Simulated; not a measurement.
# Hg2Bi2Ba2, r2SCAN: a self-consistent calculation at fixed positions

Program: an electronic-structure code (development build), plane waves with its own PAW datasets. The cell is a known structure type with other elements put in, at an estimated volume, with no exact symmetry. It was generated, and needn't be a real material.

## Input

Lengths are in Å, energies in eV and positions fractional. Keys for the starting density, mixing and convergence are left out.

```yaml
crystal:
  lattice:
    - [4.98852233, -0.07742556, 0.16885724]
    - [-2.56131415, 4.1484158, -0.02165002]
    - [0.33721469, 0.14476572, 9.92473234]
  atoms:
    - { symbol: Hg, position: [0.317011, 0.657201, 0.763544] }
    - { symbol: Hg, position: [0.694359, 0.348186, 0.249607] }
    - { symbol: Bi, position: [0.339024, 0.659391, 0.251269] }
    - { symbol: Bi, position: [0.691304, 0.357967, 0.749513] }
    - { symbol: Ba, position: [0.952789, 0.96226, 0.01378] }
    - { symbol: Ba, position: [0.990125, 0.01088, 0.487383] }
kpoints:
  mp_grid: { grid: [4, 5, 2], shift: [0.0, 0.5, 0.0] }
magnetization:
  spin_polarized: false
scf:
  occupations: { method: fermi_dirac }
  lower_state_search: "off"
hamiltonian:
  pseudopotentials: { kind: paw }
  xc: r2scan
basis:
  ecutwfc: 500
```

## Result

- Free energy: -64410.1026 eV per cell, -10735.0171 eV per atom (its zero depends on the PAW datasets)
- Energy extrapolated to zero smearing: -64410.0316 eV per cell
- Valence electrons: 90
- k-points at the start of the run: 22
- Spin: not polarised

Electrons near each atom are the smooth valence density's integral over a sphere (radii in Å: Hg 1.40, Bi 1.40, Ba 1.40). The spheres may overlap, only waves up to 11 Å⁻¹ are summed, and the values aren't ionic charges.

| Atom | Electrons |
|---|---|
| Hg 1 | 18.72 |
| Hg 2 | 18.75 |
| Bi 3 | 13.04 |
| Bi 4 | 13.00 |
| Ba 5 | 7.36 |
| Ba 6 | 7.35 |

Long-wave Fourier components of the smooth valence density, as its integral over the cell times exp(-iG·r), in electrons:

| h k l | d, Å | Re | Im |
|---|---|---|---|
| 0 0 1 | 9.904 | 1.52 | -1.53 |
| 0 0 2 | 4.952 | -43.7 | 2.77 |
| 1 -1 0 | 4.321 | -16.3 | 1.80 |
| 1 0 0 | 4.195 | -10.5 | 3.27 |
| 0 1 0 | 4.107 | -19.2 | 1.85 |
| 1 -1 1 | 4.025 | -7.62 | -0.43 |
| 1 0 1 | 3.970 | 9.22 | 0.00 |
| 1 -1 -1 | 3.900 | 6.38 | 1.71 |
| 0 1 1 | 3.837 | -8.98 | 1.25 |
| 1 0 -1 | 3.765 | -10.5 | 0.08 |
| 0 1 -1 | 3.752 | 7.42 | 3.62 |
| 1 -1 2 | 3.327 | 28.7 | -0.99 |
| 1 0 2 | 3.324 | 28.2 | -0.86 |
| 0 0 3 | 3.301 | -3.24 | -1.55 |

This state isn't known to be the ground state.
